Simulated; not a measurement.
# HgCu2Cd4, LDA with spin-orbit coupling: a self-consistent calculation at fixed positions

Program: an electronic-structure code (development build), plane waves with its own PAW datasets. The cell is a known structure type with other elements put in, at an estimated volume. It was generated, and needn't be a real material.

## Input

Lengths are in Å, energies in eV and positions fractional. Keys for the starting density, mixing and convergence are left out.

```yaml
crystal:
  lattice:
    - [5.365288, 0.0, 0.0]
    - [0.0, 5.365288, 0.0]
    - [0.0, 0.0, 5.413822]
  atoms:
    - { symbol: Hg, position: [0.0, 0.0, 0.0] }
    - { symbol: Cu, position: [0.0, 0.5, 0.5] }
    - { symbol: Cu, position: [0.5, 0.0, 0.5] }
    - { symbol: Cd, position: [0.255, 0.255, 0.275] }
    - { symbol: Cd, position: [0.255, 0.745, 0.725] }
    - { symbol: Cd, position: [0.745, 0.745, 0.275] }
    - { symbol: Cd, position: [0.745, 0.255, 0.725] }
kpoints:
  mp_grid: { grid: [4, 4, 4], shift: [0.0, 0.0, 0.5] }
magnetization:
  noncollinear: true
  spin_orbit: true
scf:
  occupations: { method: fermi_dirac, width: 0.0416 }
hamiltonian:
  pseudopotentials: { kind: paw_fr }
  xc: lda
basis:
  ecutwfc: 420
```

## Result

- Free energy: -59148.2591 eV per cell, -8449.7513 eV per atom (its zero depends on the PAW datasets)
- Energy extrapolated to zero smearing: -59148.2495 eV per cell
- Valence electrons: 138
- k-points at the start of the run: 12
- Spin: spinor wavefunctions, with every site's spin moment under 0.01 μB

Electrons near each atom are the smooth valence density's integral over a sphere (radii in Å: Hg 1.40, Cu 1.40, Cd 1.40). The spheres may overlap, only waves up to 11 Å⁻¹ are summed, and the values aren't ionic charges.

| Atom | Electrons |
|---|---|
| Hg 1 | 19.05 |
| Cu 2 | 19.23 |
| Cu 3 | 19.23 |
| Cd 4 | 19.10 |
| Cd 5 | 19.10 |
| Cd 6 | 19.10 |
| Cd 7 | 19.10 |

Long-wave Fourier components of the smooth valence density, as its integral over the cell times exp(-iG·r), in electrons:

| h k l | d, Å | Re | Im |
|---|---|---|---|
| 0 0 1 | 5.414 | -28.6 | 0.00 |
| 0 1 0 | 5.365 | 14.9 | 0.00 |
| 1 0 0 | 5.365 | 14.9 | 0.00 |
| 0 1 1 | 3.811 | 15.0 | 0.00 |
| 0 1 -1 | 3.811 | 15.0 | 0.00 |
| 1 0 1 | 3.811 | 15.0 | 0.00 |
| 1 0 -1 | 3.811 | 15.0 | 0.00 |
| 1 1 0 | 3.794 | -17.2 | 0.00 |
| 1 -1 0 | 3.794 | -17.2 | 0.00 |
| 1 1 1 | 3.107 | 42.4 | 54.2 |
| 1 1 -1 | 3.107 | 42.4 | -54.2 |
| 1 -1 1 | 3.107 | 42.4 | -54.2 |
| 1 -1 -1 | 3.107 | 42.4 | 54.2 |
| 0 0 2 | 2.707 | -8.33 | 0.00 |

This state isn't known to be the ground state.
